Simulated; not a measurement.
# Be5Au, PBE: a self-consistent calculation at fixed positions

Program: an electronic-structure code (development build), plane waves with its own PAW datasets. The cell is strained, with displaced atoms. It was generated, and needn't be a real material.

## Input

Lengths are in Å, energies in eV and positions fractional. Keys for the starting density, mixing and convergence are left out.

```yaml
crystal:
  lattice:
    - [0.007262, 3.086255, 3.099373]
    - [3.075286, 0.017996, 3.088639]
    - [3.054563, 3.054797, 0.038719]
  atoms:
    - { symbol: Be, position: [0.614658, 0.629632, 0.613081] }
    - { symbol: Be, position: [0.116607, 0.650461, 0.622718] }
    - { symbol: Be, position: [0.636483, 0.641696, 0.109071] }
    - { symbol: Be, position: [0.633628, 0.153125, 0.619406] }
    - { symbol: Au, position: [0.010445, 0.000858, 0.992728] }
    - { symbol: Be, position: [0.249433, 0.25057, 0.255842] }
kpoints:
  mp_grid: { grid: [5, 5, 5], shift: [0.5, 0.5, 0.0] }
magnetization:
  spin_polarized: false
scf:
  occupations: { method: fermi_dirac }
  lower_state_search: "off"
hamiltonian:
  pseudopotentials: { kind: paw }
  xc: pbe
basis:
  ecutwfc: 420
```

## Result

- Free energy: -13613.5225 eV per cell, -2268.9204 eV per atom (its zero depends on the PAW datasets)
- Energy extrapolated to zero smearing: -13613.4998 eV per cell
- Valence electrons: 29
- k-points at the start of the run: 63
- Spin: not polarised

Electrons near each atom are the smooth valence density's integral over a sphere (radii in Å: Be 1.31, Au 1.40). The spheres may overlap, only waves up to 11 Å⁻¹ are summed, and the values aren't ionic charges.

| Atom | Electrons |
|---|---|
| Be 1 | 2.38 |
| Be 2 | 2.39 |
| Be 3 | 2.38 |
| Be 4 | 2.38 |
| Au 5 | 18.12 |
| Be 6 | 1.85 |

Long-wave Fourier components of the smooth valence density, as its integral over the cell times exp(-iG·r), in electrons:

| h k l | d, Å | Re | Im |
|---|---|---|---|
| 1 1 1 | 3.564 | 11.7 | -0.47 |
| 1 0 0 | 3.553 | 12.1 | -0.33 |
| 0 1 0 | 3.537 | 12.0 | 0.47 |
| 0 0 1 | 3.505 | 11.8 | 1.05 |
| 1 1 0 | 3.074 | 11.4 | -0.87 |
| 1 0 1 | 3.061 | 11.3 | -0.22 |
| 0 1 1 | 3.061 | 11.3 | 0.51 |
| 2 1 1 | 2.187 | 8.22 | -0.86 |
| 1 2 1 | 2.179 | 8.22 | -0.30 |
| 1 -1 0 | 2.170 | 8.13 | -0.53 |
| 1 1 2 | 2.160 | 8.09 | 0.06 |
| 1 0 -1 | 2.159 | 8.03 | -0.88 |
| 0 1 -1 | 2.152 | 8.02 | -0.37 |
| 2 2 1 | 1.865 | 6.07 | -0.50 |

This state isn't known to be the ground state.
